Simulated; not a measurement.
# Hf4V8, a composed functional: a self-consistent calculation at fixed positions

Program: an electronic-structure code (development build), plane waves with its own PAW datasets. The cell is a slab in vacuum. It was generated, and needn't be a real material.

## Input

Lengths are in Å, energies in eV and positions fractional. Keys for the starting density, mixing and convergence are left out.

```yaml
crystal:
  lattice:
    - [5.251781, 0.0, 0.0]
    - [-2.647841, 4.795989, 0.0]
    - [0.0, 0.0, 15.911708]
  atoms:
    - { symbol: Hf, position: [0.942517, 0.078739, 0.056427] }
    - { symbol: Hf, position: [0.648174, 0.432342, 0.310808] }
    - { symbol: Hf, position: [0.613554, 0.437939, 0.120863] }
    - { symbol: Hf, position: [0.254831, 0.743748, 0.390971] }
    - { symbol: V, position: [0.579719, 0.885242, 0.221151] }
    - { symbol: V, position: [0.2532, 0.242686, 0.485911] }
    - { symbol: V, position: [0.109929, 0.406969, 0.209681] }
    - { symbol: V, position: [0.708529, 0.689861, 0.481702] }
    - { symbol: V, position: [0.128842, 0.903602, 0.215764] }
    - { symbol: V, position: [0.789399, 0.260045, 0.506417] }
    - { symbol: V, position: [0.278726, 0.769771, 0.077955] }
    - { symbol: V, position: [0.911163, 0.075552, 0.363797] }
kpoints:
  mp_grid: { grid: [4, 4, 1], shift: [0.5, 0.0, 0.0] }
magnetization:
  spin_polarized: false
scf:
  occupations: { method: fermi_dirac }
  lower_state_search: "off"
hamiltonian:
  pseudopotentials: { kind: paw }
  xc:
    exchange: { pbe: { weight: 1.0, kappa: 0.551, mu: 0.2434 } }
    correlation: lda
basis:
  ecutwfc: 420
```

## Result

- Free energy: -86809.2296 eV per cell, -7234.1025 eV per atom (its zero depends on the PAW datasets)
- Energy extrapolated to zero smearing: -86808.8265 eV per cell
- Valence electrons: 208
- k-points at the start of the run: 8
- Spin: not polarised

Electrons near each atom are the smooth valence density's integral over a sphere (radii in Å: Hf 1.40, V 1.40). The spheres may overlap, only waves up to 11 Å⁻¹ are summed, and the values aren't ionic charges.

| Atom | Electrons |
|---|---|
| Hf 1 | 23.89 |
| Hf 2 | 23.93 |
| Hf 3 | 23.92 |
| Hf 4 | 23.88 |
| V 5 | 12.30 |
| V 6 | 12.18 |
| V 7 | 12.23 |
| V 8 | 12.13 |
| V 9 | 12.30 |
| V 10 | 12.02 |
| V 11 | 12.05 |
| V 12 | 12.19 |

Long-wave Fourier components of the smooth valence density, as its integral over the cell times exp(-iG·r), in electrons:

| h k l | d, Å | Re | Im |
|---|---|---|---|
| 0 0 1 | 15.912 | -13.9 | -121 |
| 0 0 2 | 7.956 | 14.6 | -8.81 |
| 0 0 3 | 5.304 | -14.8 | -43.6 |
| 0 1 0 | 4.796 | -7.18 | -4.11 |
| 1 -1 0 | 4.615 | 7.37 | -3.26 |
| 1 0 0 | 4.598 | 3.16 | 13.1 |
| 0 1 1 | 4.592 | 16.5 | 6.65 |
| 0 1 -1 | 4.592 | 6.20 | -14.7 |
| 1 -1 1 | 4.433 | 0.73 | 5.40 |
| 1 -1 -1 | 4.433 | 20.2 | 3.39 |
| 1 0 1 | 4.417 | 11.7 | 7.50 |
| 1 0 -1 | 4.417 | 1.94 | -2.59 |
| 0 1 2 | 4.107 | -0.17 | -10.4 |
| 0 1 -2 | 4.107 | 28.9 | -7.19 |

This state isn't known to be the ground state.
